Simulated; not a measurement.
# Ge2Mn6C2, PBE with spin-orbit coupling: a self-consistent calculation at fixed positions

Program: an electronic-structure code (development build), plane waves with its own PAW datasets. The cell matches entry 1534293 of the Crystallography Open Database, at 1.039 times its volume per atom.

## Input

Lengths are in Å, energies in eV and positions fractional. Keys for the starting density, mixing and convergence are left out.

```yaml
crystal:
  lattice:
    - [0.0, 5.449618, 0.0]
    - [5.449618, 0.0, 0.0]
    - [2.724809, 2.724809, -4.086201]
  atoms:
    - { symbol: Ge, position: [0.75, 0.25, 0.5] }
    - { symbol: Ge, position: [0.25, 0.75, 0.5] }
    - { symbol: Mn, position: [0.7, 0.2, 0.0] }
    - { symbol: Mn, position: [0.2, 0.3, 0.0] }
    - { symbol: Mn, position: [0.3, 0.8, 0.0] }
    - { symbol: Mn, position: [0.8, 0.7, 0.0] }
    - { symbol: C, position: [0.0, 0.0, 0.0] }
    - { symbol: C, position: [0.5, 0.5, 0.0] }
    - { symbol: Mn, position: [0.25, 0.25, 0.5] }
    - { symbol: Mn, position: [0.75, 0.75, 0.5] }
kpoints:
  mp_grid: { grid: [4, 4, 5], shift: [0.0, 0.0, 0.5] }
magnetization:
  noncollinear: true
  spin_orbit: true
scf:
  occupations: { method: fermi_dirac }
hamiltonian:
  pseudopotentials: { kind: paw_fr }
  xc: pbe
basis:
  ecutwfc: 420
```

## Result

- Free energy: -32485.3805 eV per cell, -3248.5380 eV per atom (its zero depends on the PAW datasets)
- Energy extrapolated to zero smearing: -32485.0789 eV per cell
- Valence electrons: 126
- k-points at the start of the run: 27
- Spin: spinor wavefunctions, with every site's spin moment under 0.01 μB

Electrons near each atom are the smooth valence density's integral over a sphere (radii in Å: Ge 1.40, Mn 1.40, C 1.06). The spheres may overlap, only waves up to 11 Å⁻¹ are summed, and the values aren't ionic charges.

| Atom | Electrons |
|---|---|
| Ge 1 | 13.05 |
| Ge 2 | 13.05 |
| Mn 3 | 15.00 |
| Mn 4 | 15.00 |
| Mn 5 | 15.00 |
| Mn 6 | 15.00 |
| C 7 | 4.13 |
| C 8 | 4.13 |
| Mn 9 | 14.75 |
| Mn 10 | 14.75 |

Long-wave Fourier components of the smooth valence density, as its integral over the cell times exp(-iG·r), in electrons:

| h k l | d, Å | Re | Im |
|---|---|---|---|
| 0 0 1 | 4.086 | 7.87 | 0.00 |
| 1 1 1 | 3.853 | 3.06 | 0.00 |
| 1 -1 0 | 3.853 | 3.06 | 0.00 |
| 1 1 0 | 2.804 | -0.86 | 0.00 |
| 1 1 2 | 2.804 | -0.86 | 0.00 |
| 1 -1 1 | 2.804 | -0.86 | 0.00 |
| 1 -1 -1 | 2.804 | -0.86 | 0.00 |
| 0 2 1 | 2.725 | 10.3 | 0.00 |
| 2 0 1 | 2.725 | 10.3 | 0.00 |
| 1 2 1 | 2.336 | 19.4 | 0.00 |
| 1 2 2 | 2.336 | 19.4 | 0.00 |
| 1 -2 0 | 2.336 | -19.4 | 0.00 |
| 1 -2 -1 | 2.336 | -19.4 | 0.00 |
| 2 1 1 | 2.336 | -19.4 | 0.00 |

A later search on this cell and these settings reached a state 150 meV per atom lower, so the state above isn't the ground state.
